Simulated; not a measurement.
# O8Na4Tl4, r2SCAN: a self-consistent calculation at fixed positions

Program: an electronic-structure code (development build), plane waves with its own PAW datasets. The cell is a slab in vacuum. It was generated, and needn't be a real material.

## Input

Lengths are in Å, energies in eV and positions fractional. Keys for the starting density, mixing and convergence are left out.

```yaml
crystal:
  lattice:
    - [5.907281, 0.0, 0.0]
    - [-1.939453, -5.598787, 0.0]
    - [0.0, 0.0, 22.49306116]
  atoms:
    - { symbol: O, position: [0.740576, 0.501128, 0.38626014] }
    - { symbol: O, position: [0.746178, 0.980074, 0.4558669] }
    - { symbol: O, position: [0.74818, 0.495249, 0.5450837] }
    - { symbol: O, position: [0.745815, 0.989429, 0.61626823] }
    - { symbol: O, position: [0.272532, 0.02031, 0.37789432] }
    - { symbol: O, position: [0.226074, 0.48054, 0.46062335] }
    - { symbol: O, position: [0.235354, 0.975135, 0.54304437] }
    - { symbol: O, position: [0.210083, 0.506536, 0.61544203] }
    - { symbol: Na, position: [0.488738, 0.753267, 0.387034] }
    - { symbol: Na, position: [0.518084, 0.240227, 0.45914339] }
    - { symbol: Na, position: [0.460394, 0.729892, 0.5389005] }
    - { symbol: Na, position: [0.498565, 0.234056, 0.61248898] }
    - { symbol: Tl, position: [0.005068, 0.245811, 0.39493739] }
    - { symbol: Tl, position: [0.999886, 0.742121, 0.4535453] }
    - { symbol: Tl, position: [0.984826, 0.231925, 0.53823216] }
    - { symbol: Tl, position: [0.982289, 0.719455, 0.62210568] }
kpoints:
  mp_grid: { grid: [3, 3, 1], shift: [0.5, 0.0, 0.0] }
magnetization:
  spin_polarized: false
scf:
  occupations: { method: fermi_dirac, width: 0.0541 }
  lower_state_search: "off"
hamiltonian:
  pseudopotentials: { kind: paw }
  xc: r2scan
efield:
  axis: 3
  dipole_correction: true
basis:
  ecutwfc: 500
```

## Result

- Free energy: -56329.2241 eV per cell, -3520.5765 eV per atom (its zero depends on the PAW datasets)
- Energy extrapolated to zero smearing: -56329.2237 eV per cell
- Valence electrons: 136
- k-points at the start of the run: 5
- Spin: not polarised

Electrons near each atom are the smooth valence density's integral over a sphere (radii in Å: O 0.95, Na 1.40, Tl 1.40). The spheres may overlap, only waves up to 11 Å⁻¹ are summed, and the values aren't ionic charges.

| Atom | Electrons |
|---|---|
| O 1 | 5.45 |
| O 2 | 5.57 |
| O 3 | 5.53 |
| O 4 | 5.42 |
| O 5 | 5.43 |
| O 6 | 5.59 |
| O 7 | 5.51 |
| O 8 | 5.50 |
| Na 9 | 8.32 |
| Na 10 | 8.39 |
| Na 11 | 8.39 |
| Na 12 | 8.30 |
| Tl 13 | 11.22 |
| Tl 14 | 11.12 |
| Tl 15 | 11.09 |
| Tl 16 | 11.16 |

Long-wave Fourier components of the smooth valence density, as its integral over the cell times exp(-iG·r), in electrons:

| h k l | d, Å | Re | Im |
|---|---|---|---|
| 0 0 1 | 22.493 | -116 | 0.32 |
| 0 0 2 | 11.246 | 65.3 | 0.58 |
| 0 0 3 | 7.498 | -9.50 | -2.63 |
| 0 0 4 | 5.623 | -27.6 | 4.42 |
| 0 1 0 | 5.599 | -0.66 | 0.53 |
| 1 0 0 | 5.582 | 11.3 | 0.48 |
| 0 1 1 | 5.433 | -2.03 | -1.22 |
| 0 1 -1 | 5.433 | 3.31 | 1.76 |
| 1 0 1 | 5.418 | -10.5 | 1.57 |
| 1 0 -1 | 5.418 | -8.31 | -2.40 |
| 0 1 2 | 5.012 | 2.59 | -0.01 |
| 0 1 -2 | 5.012 | -3.63 | -3.80 |
| 1 0 2 | 5.000 | 5.98 | -1.66 |
| 1 0 -2 | 5.000 | 4.02 | 2.04 |

This state isn't known to be the ground state.
